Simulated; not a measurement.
# Os2Sb4, LDA: a self-consistent calculation at fixed positions

Program: an electronic-structure code (development build), plane waves with its own PAW datasets. The cell is a known structure type with other elements put in, at an estimated volume. It was generated, and needn't be a real material.

## Input

Lengths are in Å, energies in eV and positions fractional. Keys for the starting density, mixing and convergence are left out.

```yaml
crystal:
  lattice:
    - [5.747286, 0.0, 0.0]
    - [0.0, 6.649736, 0.0]
    - [0.0, 0.0, 3.287914]
  atoms:
    - { symbol: Os, position: [0.0, 0.0, 0.0], spin: 2, spin_axis: [0.43879, 0.88114, 0.17625] }
    - { symbol: Os, position: [0.5, 0.5, 0.5], spin: 2, spin_axis: [-0.73533, -0.04067, -0.67648] }
    - { symbol: Sb, position: [0.1634, 0.3723, 0.0] }
    - { symbol: Sb, position: [0.8366, 0.6277, 0.0] }
    - { symbol: Sb, position: [0.6634, 0.1277, 0.5] }
    - { symbol: Sb, position: [0.3366, 0.8723, 0.5] }
kpoints:
  mp_grid: { grid: [3, 3, 6], shift: [0.5, 0.0, 0.0] }
magnetization:
  noncollinear: true
  spin_orbit: false
scf:
  occupations: { method: cold, width: 0.0226 }
hamiltonian:
  pseudopotentials: { kind: paw }
  xc: lda
basis:
  ecutwfc: 420
```

## Result

- Free energy: -47579.4143 eV per cell, -7929.9024 eV per atom (its zero depends on the PAW datasets)
- Energy extrapolated to zero smearing: -47579.4143 eV per cell
- Valence electrons: 92
- k-points at the start of the run: 16
- Spin: spinor wavefunctions, with every site's spin moment under 0.01 μB

Electrons near each atom are the smooth valence density's integral over a sphere (radii in Å: Os 1.40, Sb 1.40). The spheres may overlap, only waves up to 11 Å⁻¹ are summed, and the values aren't ionic charges.

| Atom | Electrons |
|---|---|
| Os 1 | 14.95 |
| Os 2 | 14.95 |
| Sb 3 | 13.41 |
| Sb 4 | 13.41 |
| Sb 5 | 13.41 |
| Sb 6 | 13.41 |

Long-wave Fourier components of the smooth valence density, as its integral over the cell times exp(-iG·r), in electrons:

| h k l | d, Å | Re | Im |
|---|---|---|---|
| 1 1 0 | 4.348 | 7.97 | 0.00 |
| 1 -1 0 | 4.348 | 7.97 | 0.00 |
| 0 2 0 | 3.325 | 18.6 | 0.00 |
| 0 1 1 | 2.947 | -6.40 | 0.00 |
| 0 1 -1 | 2.947 | -6.40 | 0.00 |
| 1 2 0 | 2.878 | 29.1 | 0.00 |
| 1 -2 0 | 2.878 | -29.1 | 0.00 |
| 2 0 0 | 2.874 | 1.42 | 0.00 |
| 1 0 1 | 2.854 | 35.1 | 0.00 |
| 1 0 -1 | 2.854 | 35.1 | 0.00 |
| 2 1 0 | 2.638 | -20.2 | 0.00 |
| 2 -1 0 | 2.638 | 20.2 | 0.00 |
| 1 1 1 | 2.623 | -19.4 | 0.00 |
| 1 1 -1 | 2.623 | -19.4 | 0.00 |

This state isn't known to be the ground state.
